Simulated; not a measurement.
# Cl8Pa2, r2SCAN: a self-consistent calculation at fixed positions

Program: an electronic-structure code (development build), plane waves with its own PAW datasets. The cell is a known structure type with other elements put in, then strained and with its atoms displaced. It was generated, and needn't be a real material.

## Input

Lengths are in Å, energies in eV and positions fractional. Keys for the starting density, mixing and convergence are left out.

```yaml
crystal:
  lattice:
    - [-4.12467, 4.126257, 3.746877]
    - [4.130144, -4.111766, 3.736877]
    - [4.133313, 4.120408, -3.730807]
  atoms:
    - { symbol: Cl, position: [0.36796, 0.812389, 0.561707] }
    - { symbol: Cl, position: [0.828604, 0.765906, 0.469031] }
    - { symbol: Cl, position: [0.754494, 0.79536, 0.945708] }
    - { symbol: Cl, position: [0.786453, 0.383703, 0.067966] }
    - { symbol: Cl, position: [0.641271, 0.206482, 0.456302] }
    - { symbol: Cl, position: [0.215059, 0.642642, 0.958555] }
    - { symbol: Cl, position: [0.279479, 0.205025, 0.052485] }
    - { symbol: Cl, position: [0.207068, 0.265506, 0.578196] }
    - { symbol: Pa, position: [0.110964, 0.879945, 0.25362] }
    - { symbol: Pa, position: [0.858118, 0.100744, 0.754614] }
kpoints:
  mp_grid: { grid: [3, 3, 3], shift: [0.5, 0.0, 0.0] }
magnetization:
  spin_polarized: false
scf:
  occupations: { method: fermi_dirac, width: 0.0558 }
  lower_state_search: "off"
hamiltonian:
  pseudopotentials: { kind: paw }
  xc: r2scan
basis:
  ecutwfc: 500
```

## Result

- Free energy: -36003.8149 eV per cell, -3600.3815 eV per atom (its zero depends on the PAW datasets)
- Energy extrapolated to zero smearing: -36003.7264 eV per cell
- Valence electrons: 82
- k-points at the start of the run: 14
- Spin: not polarised

Electrons near each atom are the smooth valence density's integral over a sphere (radii in Å: Cl 1.28, Pa 1.40). The spheres may overlap, only waves up to 11 Å⁻¹ are summed, and the values aren't ionic charges.

| Atom | Electrons |
|---|---|
| Cl 1 | 6.31 |
| Cl 2 | 6.37 |
| Cl 3 | 6.38 |
| Cl 4 | 6.27 |
| Cl 5 | 6.27 |
| Cl 6 | 6.25 |
| Cl 7 | 6.26 |
| Cl 8 | 6.29 |
| Pa 9 | 9.69 |
| Pa 10 | 9.67 |

Long-wave Fourier components of the smooth valence density, as its integral over the cell times exp(-iG·r), in electrons:

| h k l | d, Å | Re | Im |
|---|---|---|---|
| 0 0 1 | 5.843 | 0.15 | 1.39 |
| 1 -1 0 | 5.831 | 2.28 | -2.38 |
| 1 0 0 | 5.553 | 11.1 | 0.95 |
| 0 1 0 | 5.551 | 13.1 | 1.19 |
| 1 0 -1 | 5.543 | 11.1 | 0.93 |
| 0 1 -1 | 5.531 | -13.4 | -1.21 |
| 1 -1 -1 | 4.132 | 20.0 | -1.41 |
| 1 -1 1 | 4.123 | -18.4 | 0.46 |
| 1 1 -1 | 3.742 | 0.82 | 0.88 |
| 0 1 1 | 3.319 | -2.73 | 1.49 |
| 1 0 1 | 3.317 | -0.09 | -1.16 |
| 2 -1 -1 | 3.311 | -0.34 | 1.76 |
| 1 0 -2 | 3.311 | -0.24 | -1.03 |
| 2 -1 0 | 3.311 | 4.60 | -0.85 |

This state isn't known to be the ground state.
